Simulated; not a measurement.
# Au7Sn2Cs4, PBE: a self-consistent calculation at fixed positions

Program: an electronic-structure code (development build), plane waves with its own PAW datasets. The cell matches entry 6000426 of the Crystallography Open Database, at 1.017 times its volume per atom.

## Input

Lengths are in Å, energies in eV and positions fractional. Keys for the starting density, mixing and convergence are left out.

```yaml
crystal:
  lattice:
    - [6.882795, 0.0, 0.0]
    - [-3.441398, 5.960678, 0.0]
    - [-3.441398, 1.986889, 9.799566]
  atoms:
    - { symbol: Au, position: [0.78747, 0.21253, 0.77031] }
    - { symbol: Au, position: [0.78747, 0.80463, 0.77031] }
    - { symbol: Au, position: [0.19537, 0.21253, 0.77031] }
    - { symbol: Au, position: [0.21253, 0.78747, 0.22969] }
    - { symbol: Au, position: [0.80463, 0.78747, 0.22969] }
    - { symbol: Au, position: [0.21253, 0.19537, 0.22969] }
    - { symbol: Au, position: [0.0, 0.0, 0.0] }
    - { symbol: Sn, position: [0.45008, 0.54992, 0.35024] }
    - { symbol: Sn, position: [0.54992, 0.45008, 0.64976] }
    - { symbol: Cs, position: [0.18684, 0.81316, 0.56052] }
    - { symbol: Cs, position: [0.81316, 0.18684, 0.43948] }
    - { symbol: Cs, position: [0.31482, 0.68518, 0.94446] }
    - { symbol: Cs, position: [0.68518, 0.31482, 0.05554] }
kpoints:
  mp_grid: { grid: [3, 3, 2], shift: [0.5, 0.5, 0.0] }
magnetization:
  spin_polarized: false
scf:
  occupations: { method: fermi_dirac }
  lower_state_search: "off"
hamiltonian:
  pseudopotentials: { kind: paw }
  xc: pbe
basis:
  ecutwfc: 420
```

## Result

- Free energy: -126781.5142 eV per cell, -9752.4242 eV per atom (its zero depends on the PAW datasets)
- Energy extrapolated to zero smearing: -126781.4578 eV per cell
- Valence electrons: 197
- k-points at the start of the run: 8
- Spin: not polarised

Electrons near each atom are the smooth valence density's integral over a sphere (radii in Å: Au 1.40, Sn 1.40, Cs 1.40). The spheres may overlap, only waves up to 11 Å⁻¹ are summed, and the values aren't ionic charges.

| Atom | Electrons |
|---|---|
| Au 1 | 17.87 |
| Au 2 | 17.87 |
| Au 3 | 17.87 |
| Au 4 | 17.87 |
| Au 5 | 17.87 |
| Au 6 | 17.87 |
| Au 7 | 17.86 |
| Sn 8 | 12.38 |
| Sn 9 | 12.38 |
| Cs 10 | 6.69 |
| Cs 11 | 6.69 |
| Cs 12 | 6.69 |
| Cs 13 | 6.69 |

Long-wave Fourier components of the smooth valence density, as its integral over the cell times exp(-iG·r), in electrons:

| h k l | d, Å | Re | Im |
|---|---|---|---|
| 0 0 1 | 9.800 | 16.6 | 0.00 |
| 0 1 0 | 5.842 | 20.5 | 0.00 |
| 1 -1 -1 | 5.842 | 20.5 | 0.00 |
| 1 0 0 | 5.842 | 20.5 | 0.00 |
| 0 1 1 | 5.524 | 53.9 | 0.00 |
| 1 0 -1 | 5.524 | 53.9 | 0.00 |
| 1 -1 0 | 5.524 | 53.9 | 0.00 |
| 0 0 2 | 4.900 | -65.6 | 0.00 |
| 1 -1 -2 | 4.630 | -6.18 | 0.00 |
| 0 1 -1 | 4.630 | -6.19 | 0.00 |
| 1 0 1 | 4.630 | -6.19 | 0.00 |
| 0 1 2 | 4.186 | -0.51 | 0.00 |
| 1 0 -2 | 4.186 | -0.51 | 0.00 |
| 1 -1 1 | 4.186 | -0.52 | 0.00 |

This state isn't known to be the ground state.
